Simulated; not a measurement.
# Ag2Al2S4, r2SCAN: a self-consistent calculation at fixed positions

Program: an electronic-structure code (development build), plane waves with its own PAW datasets. The cell is disordered. It was generated, and needn't be a real material.

## Input

Lengths are in Å, energies in eV and positions fractional. Keys for the starting density, mixing and convergence are left out.

```yaml
crystal:
  lattice:
    - [5.574586, -0.237964, -0.025715]
    - [-1.022683, 5.273731, -0.623118]
    - [0.173879, -0.553447, 6.266568]
  atoms:
    - { symbol: Ag, position: [0.765929, 0.504547, 0.442605] }
    - { symbol: Ag, position: [0.293017, 0.85627, 0.254471] }
    - { symbol: Al, position: [0.158237, 0.282213, 0.06964] }
    - { symbol: Al, position: [0.305054, 0.850762, 0.736797] }
    - { symbol: S, position: [0.819095, 0.983017, 0.292998] }
    - { symbol: S, position: [0.67704, 0.34204, 0.958349] }
    - { symbol: S, position: [0.826394, 0.837579, 0.870469] }
    - { symbol: S, position: [0.094483, 0.249807, 0.63349] }
kpoints:
  mp_grid: { grid: [4, 4, 3], shift: [0.0, 0.5, 0.5] }
magnetization:
  spin_polarized: false
scf:
  occupations: { method: fermi_dirac, width: 0.116 }
  lower_state_search: "off"
hamiltonian:
  pseudopotentials: { kind: paw }
  xc: r2scan
basis:
  ecutwfc: 500
```

## Result

- Free energy: -19908.3297 eV per cell, -2488.5412 eV per atom (its zero depends on the PAW datasets)
- Energy extrapolated to zero smearing: -19908.2387 eV per cell
- Valence electrons: 68
- k-points at the start of the run: 24
- Spin: not polarised

Electrons near each atom are the smooth valence density's integral over a sphere (radii in Å: Ag 1.40, Al 1.40, S 1.32). The spheres may overlap, only waves up to 11 Å⁻¹ are summed, and the values aren't ionic charges.

| Atom | Electrons |
|---|---|
| Ag 1 | 17.79 |
| Ag 2 | 17.86 |
| Al 3 | 1.62 |
| Al 4 | 1.56 |
| S 5 | 5.08 |
| S 6 | 5.02 |
| S 7 | 5.05 |
| S 8 | 5.08 |

Long-wave Fourier components of the smooth valence density, as the integral over the cell of the density times exp(-iG·r), in electrons:

| h k l | d, Å | Re | Im |
|---|---|---|---|
| 0 0 1 | 6.157 | -11.3 | -18.1 |
| 1 0 0 | 5.429 | 3.48 | 7.40 |
| 0 1 0 | 5.151 | -1.28 | 8.95 |
| 0 1 -1 | 4.423 | -0.57 | 5.89 |
| 1 -1 0 | 4.256 | -9.32 | -17.1 |
| 1 0 -1 | 4.116 | 3.25 | -12.7 |
| 1 0 1 | 4.029 | -10.7 | -3.60 |
| 1 -1 1 | 3.781 | -8.02 | 23.2 |
| 0 1 1 | 3.604 | 23.2 | -5.64 |
| 1 1 0 | 3.370 | 6.88 | -22.6 |
| 1 -1 -1 | 3.275 | 9.10 | -5.13 |
| 1 1 -1 | 3.159 | 15.7 | 23.5 |
| 0 0 2 | 3.079 | -3.82 | 11.5 |
| 0 1 -2 | 2.920 | -15.9 | -5.90 |

This state isn't known to be the ground state.
